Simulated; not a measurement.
# Si2Li6Ga, PBE: a self-consistent calculation at fixed positions

Program: an electronic-structure code (development build), plane waves with its own PAW datasets. The cell is a known structure type with other elements put in, at an estimated volume. It was generated, and needn't be a real material.

## Input

Lengths are in Å, energies in eV and positions fractional. Keys for the starting density, mixing and convergence are left out.

```yaml
crystal:
  lattice:
    - [3.361831, 5.82286, 0.0]
    - [-3.361831, 5.82286, 0.0]
    - [0.0, 0.0, 3.299512]
  atoms:
    - { symbol: Si, position: [0.3333, 0.3334, 0.5] }
    - { symbol: Si, position: [0.6667, 0.6666, 0.5] }
    - { symbol: Li, position: [0.5996, 0.4004, 0.0] }
    - { symbol: Li, position: [0.4004, 0.0, 0.0] }
    - { symbol: Li, position: [0.0, 0.5996, 0.0] }
    - { symbol: Li, position: [0.2418, 0.7582, 0.5] }
    - { symbol: Li, position: [0.7582, 0.0, 0.5] }
    - { symbol: Li, position: [0.0, 0.2418, 0.5] }
    - { symbol: Ga, position: [0.0, 0.0, 0.0] }
kpoints:
  mp_grid: { grid: [3, 3, 6], shift: [0.0, 0.0, 0.5] }
magnetization:
  spin_polarized: false
scf:
  occupations: { method: fermi_dirac, width: 0.111 }
  lower_state_search: "off"
hamiltonian:
  pseudopotentials: { kind: paw }
  xc: pbe
basis:
  ecutwfc: 420
```

## Result

- Free energy: -6282.4146 eV per cell, -698.0461 eV per atom (its zero depends on the PAW datasets)
- Energy extrapolated to zero smearing: -6282.3599 eV per cell
- Valence electrons: 39
- k-points at the start of the run: 12
- Spin: not polarised

Electrons near each atom are the smooth valence density's integral over a sphere (radii in Å: Si 1.40, Li 1.40, Ga 1.40). The spheres may overlap, only waves up to 11 Å⁻¹ are summed, and the values aren't ionic charges.

| Atom | Electrons |
|---|---|
| Si 1 | 3.02 |
| Si 2 | 3.02 |
| Li 3 | 2.92 |
| Li 4 | 2.92 |
| Li 5 | 2.92 |
| Li 6 | 3.09 |
| Li 7 | 3.09 |
| Li 8 | 3.09 |
| Ga 9 | 12.14 |

Long-wave Fourier components of the smooth valence density, as its integral over the cell times exp(-iG·r), in electrons:

| h k l | d, Å | Re | Im |
|---|---|---|---|
| 0 1 0 | 5.823 | 9.95 | 0.00 |
| 1 0 0 | 5.823 | 9.95 | 0.00 |
| 1 1 0 | 5.823 | 9.95 | 0.00 |
| 1 2 0 | 3.362 | 8.01 | -0.46 |
| 1 -1 0 | 3.362 | 8.01 | -0.46 |
| 2 1 0 | 3.362 | 8.01 | 0.46 |
| 0 0 1 | 3.300 | 6.74 | 0.00 |
| 0 2 0 | 2.911 | 9.18 | 0.00 |
| 2 0 0 | 2.911 | 9.18 | 0.00 |
| 2 2 0 | 2.911 | 9.18 | 0.00 |
| 0 1 1 | 2.871 | 6.59 | 0.00 |
| 0 1 -1 | 2.871 | 6.59 | 0.00 |
| 1 0 1 | 2.871 | 6.58 | 0.00 |
| 1 0 -1 | 2.871 | 6.58 | 0.00 |

This state isn't known to be the ground state.
